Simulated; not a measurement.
# Sb2Te2I2, PBE: a self-consistent calculation at fixed positions

Program: an electronic-structure code (development build), plane waves with its own PAW datasets. The cell is strained, with displaced atoms. It was generated, and needn't be a real material.

## Input

Lengths are in Å, energies in eV and positions fractional. Keys for the starting density, mixing and convergence are left out.

```yaml
crystal:
  lattice:
    - [7.621623, -0.000195, -2.9e-05]
    - [0.411742, 6.005782, 3.958437]
    - [-1.186183, -1.022546, 3.958333]
  atoms:
    - { symbol: Sb, position: [0.748999, 0.529967, 0.585546] }
    - { symbol: Sb, position: [0.26638, 0.482917, 0.419885] }
    - { symbol: Te, position: [0.087665, 0.238375, 0.914425] }
    - { symbol: Te, position: [0.895447, 0.737191, 0.110942] }
    - { symbol: I, position: [0.633163, 0.231145, 0.168076] }
    - { symbol: I, position: [0.356214, 0.799493, 0.765028] }
kpoints:
  mp_grid: { grid: [3, 3, 5], shift: [0.5, 0.5, 0.0] }
magnetization:
  spin_polarized: false
scf:
  occupations: { method: fermi_dirac }
  lower_state_search: "off"
hamiltonian:
  pseudopotentials: { kind: paw }
  xc: pbe
basis:
  ecutwfc: 420
```

## Result

- Free energy: -41955.6006 eV per cell, -6992.6001 eV per atom (its zero depends on the PAW datasets)
- Energy extrapolated to zero smearing: -41955.5981 eV per cell
- Valence electrons: 96
- k-points at the start of the run: 23
- Spin: not polarised

Electrons near each atom are the smooth valence density's integral over a sphere (radii in Å: Sb 1.40, Te 1.40, I 1.40). The spheres may overlap, only waves up to 11 Å⁻¹ are summed, and the values aren't ionic charges.

| Atom | Electrons |
|---|---|
| Sb 1 | 12.97 |
| Sb 2 | 12.83 |
| Te 3 | 14.00 |
| Te 4 | 14.10 |
| I 5 | 15.07 |
| I 6 | 15.05 |

Long-wave Fourier components of the smooth valence density, as its integral over the cell times exp(-iG·r), in electrons:

| h k l | d, Å | Re | Im |
|---|---|---|---|
| 1 0 0 | 7.235 | 2.35 | 0.68 |
| 0 1 0 | 6.805 | -19.7 | 0.39 |
| 1 1 0 | 5.381 | 0.05 | -2.85 |
| 1 -1 0 | 4.619 | -4.78 | -3.42 |
| 1 0 -1 | 3.959 | -3.06 | 4.68 |
| 0 1 1 | 3.958 | 8.50 | -3.43 |
| 0 0 1 | 3.868 | 7.28 | 0.37 |
| 1 -1 -1 | 3.865 | 11.7 | 0.70 |
| 2 0 0 | 3.618 | -16.1 | 2.42 |
| 2 1 0 | 3.416 | -22.4 | -5.50 |
| 0 2 0 | 3.402 | -21.9 | -0.76 |
| 1 2 0 | 3.276 | 7.83 | -6.98 |
| 1 1 1 | 3.180 | 30.5 | 1.90 |
| 2 0 -1 | 3.178 | 28.6 | -4.73 |

This state isn't known to be the ground state.
